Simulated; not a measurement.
# P2O7Cu2, a composed functional: a self-consistent calculation at fixed positions

Program: an electronic-structure code (development build), plane waves with its own PAW datasets. The cell matches entry 1538528 of the Crystallography Open Database, at 1.037 times its volume per atom.

## Input

Lengths are in Å, energies in eV and positions fractional. Keys for the starting density, mixing and convergence are left out.

```yaml
crystal:
  lattice:
    - [3.454837, 4.108153, 0.0]
    - [3.454837, -4.108153, 0.0]
    - [1.496374, 0.0, -4.383022]
  atoms:
    - { symbol: P, position: [0.1998, 0.1998, 0.0883] }
    - { symbol: P, position: [0.8002, 0.8002, 0.9117] }
    - { symbol: O, position: [0.0, 0.0, 0.0] }
    - { symbol: O, position: [0.3568, 0.0502, 0.2708] }
    - { symbol: O, position: [0.9498, 0.6432, 0.7292] }
    - { symbol: O, position: [0.6432, 0.9498, 0.7292] }
    - { symbol: O, position: [0.0502, 0.3568, 0.2708] }
    - { symbol: O, position: [0.3759, 0.3759, 0.7839] }
    - { symbol: O, position: [0.6241, 0.6241, 0.2161] }
    - { symbol: Cu, position: [0.3122, 0.6878, 0.5] }
    - { symbol: Cu, position: [0.6878, 0.3122, 0.5] }
kpoints:
  mp_grid: { grid: [4, 4, 4], shift: [0.5, 0.5, 0.0] }
magnetization:
  spin_polarized: false
scf:
  occupations: { method: fermi_dirac }
  lower_state_search: "off"
hamiltonian:
  pseudopotentials: { kind: paw }
  xc: { exchange: { rpbe: 0.85, rpw86: 0.15 }, correlation: pbe }
basis:
  ecutwfc: 420
```

## Result

- Free energy: -18776.4477 eV per cell, -1706.9498 eV per atom (its zero depends on the PAW datasets)
- Energy extrapolated to zero smearing: -18776.3538 eV per cell
- Valence electrons: 90
- k-points at the start of the run: 22
- Spin: not polarised

Electrons near each atom are the smooth valence density's integral over a sphere (radii in Å: P 1.39, O 0.95, Cu 1.40). The spheres may overlap, only waves up to 11 Å⁻¹ are summed, and the values aren't ionic charges.

| Atom | Electrons |
|---|---|
| P 1 | 9.80 |
| P 2 | 9.80 |
| O 3 | 6.11 |
| O 4 | 5.90 |
| O 5 | 5.90 |
| O 6 | 5.90 |
| O 7 | 5.90 |
| O 8 | 5.92 |
| O 9 | 5.92 |
| Cu 10 | 18.65 |
| Cu 11 | 18.65 |

Long-wave Fourier components of the smooth valence density, as its integral over the cell times exp(-iG·r), in electrons:

| h k l | d, Å | Re | Im |
|---|---|---|---|
| 0 1 0 | 5.117 | -9.68 | 0.00 |
| 1 0 0 | 5.117 | -9.68 | 0.00 |
| 0 0 1 | 4.383 | -23.4 | 0.00 |
| 1 -1 0 | 4.108 | -9.54 | 0.00 |
| 0 1 1 | 3.843 | 9.86 | 0.00 |
| 1 0 1 | 3.843 | 9.86 | 0.00 |
| 1 1 0 | 3.269 | 15.9 | 0.00 |
| 1 1 1 | 3.154 | -45.3 | 0.00 |
| 1 -1 1 | 2.997 | 30.1 | 0.00 |
| 1 -1 -1 | 2.997 | 30.1 | 0.00 |
| 0 1 -1 | 2.978 | 19.5 | 0.00 |
| 1 0 -1 | 2.978 | 19.5 | 0.00 |
| 0 2 0 | 2.558 | -11.9 | 0.00 |
| 2 0 0 | 2.558 | -11.9 | 0.00 |

This state isn't known to be the ground state.
